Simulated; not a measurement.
# Cu2F4, r2SCAN +U: a self-consistent calculation at fixed positions

Program: an electronic-structure code (development build), plane waves with its own PAW datasets. The cell matches entry 1533167 of the Crystallography Open Database, at 1.016 times its volume per atom.

## Input

Lengths are in Å, energies in eV and positions fractional. Keys for the starting density, mixing and convergence are left out.

```yaml
crystal:
  lattice:
    - [3.32685328, 0.0, 0.0]
    - [0.0, 4.59365144, 0.0]
    - [-2.7853976, 0.0, 4.61558917]
  atoms:
    - { symbol: Cu, position: [0.0, 0.0, 0.0], spin: 1.0 }
    - { symbol: Cu, position: [0.0, 0.5, 0.5], spin: -1.0 }
    - { symbol: F, position: [0.2558, 0.2968, 0.2951] }
    - { symbol: F, position: [0.7442, 0.7968, 0.2049] }
    - { symbol: F, position: [0.7442, 0.7032, 0.7049] }
    - { symbol: F, position: [0.2558, 0.2032, 0.7951] }
kpoints:
  mp_grid: { grid: [6, 4, 4], shift: [0.5, 0.0, 0.5] }
magnetization:
  spin_polarized: true
scf:
  occupations: { method: fermi_dirac, width: 0.0171 }
hamiltonian:
  pseudopotentials: { kind: paw }
  xc: r2scan
  hubbard:
    projectors: all-electron-ortho-atomic
    sites: [{ species: Cu, l: d, u_eff: 3.15 }]
basis:
  ecutwfc: 500
```

## Result

- Free energy: -16500.0913 eV per cell, -2750.0152 eV per atom (its zero depends on the PAW datasets)
- Energy extrapolated to zero smearing: -16500.0913 eV per cell
- Valence electrons: 66
- k-points at the start of the run: 48
- Spin: collinear
- Total spin moment of the cell: about 0.0 μB

Electrons near each atom are the smooth valence density's integral over a sphere (radii in Å: Cu 1.40, F 0.96). The spheres may overlap, only waves up to 11 Å⁻¹ are summed, and the values aren't ionic charges. The spin moments are the program's own, from other spheres that don't overlap.

| Atom | Electrons | Spin moment, μB |
|---|---|---|
| Cu 1 | 18.71 | 0.80 |
| Cu 2 | 18.71 | -0.80 |
| F 3 | 6.75 | 0.00 |
| F 4 | 6.75 | 0.00 |
| F 5 | 6.75 | 0.00 |
| F 6 | 6.75 | 0.00 |

Long-wave Fourier components of the smooth valence density, as its integral over the cell times exp(-iG·r), in electrons:

| h k l | d, Å | Re | Im |
|---|---|---|---|
| 0 1 1 | 3.256 | 31.4 | 0.00 |
| 0 1 -1 | 3.256 | 31.4 | 0.00 |
| 1 0 0 | 2.848 | 27.2 | 0.00 |
| 1 1 -1 | 2.682 | 21.5 | 0.00 |
| 1 -1 -1 | 2.682 | 21.5 | 0.00 |
| 1 0 -2 | 2.550 | 16.6 | 0.00 |
| 1 1 0 | 2.421 | -18.2 | 0.00 |
| 1 -1 0 | 2.421 | 18.2 | 0.00 |
| 0 0 2 | 2.308 | 9.69 | 0.00 |
| 0 2 0 | 2.297 | 9.90 | 0.00 |
| 1 1 -2 | 2.229 | 14.7 | 0.00 |
| 1 -1 -2 | 2.229 | -14.7 | 0.00 |
| 0 1 2 | 2.062 | 8.58 | 0.00 |
| 0 1 -2 | 2.062 | -8.58 | 0.00 |

This state isn't known to be the ground state.
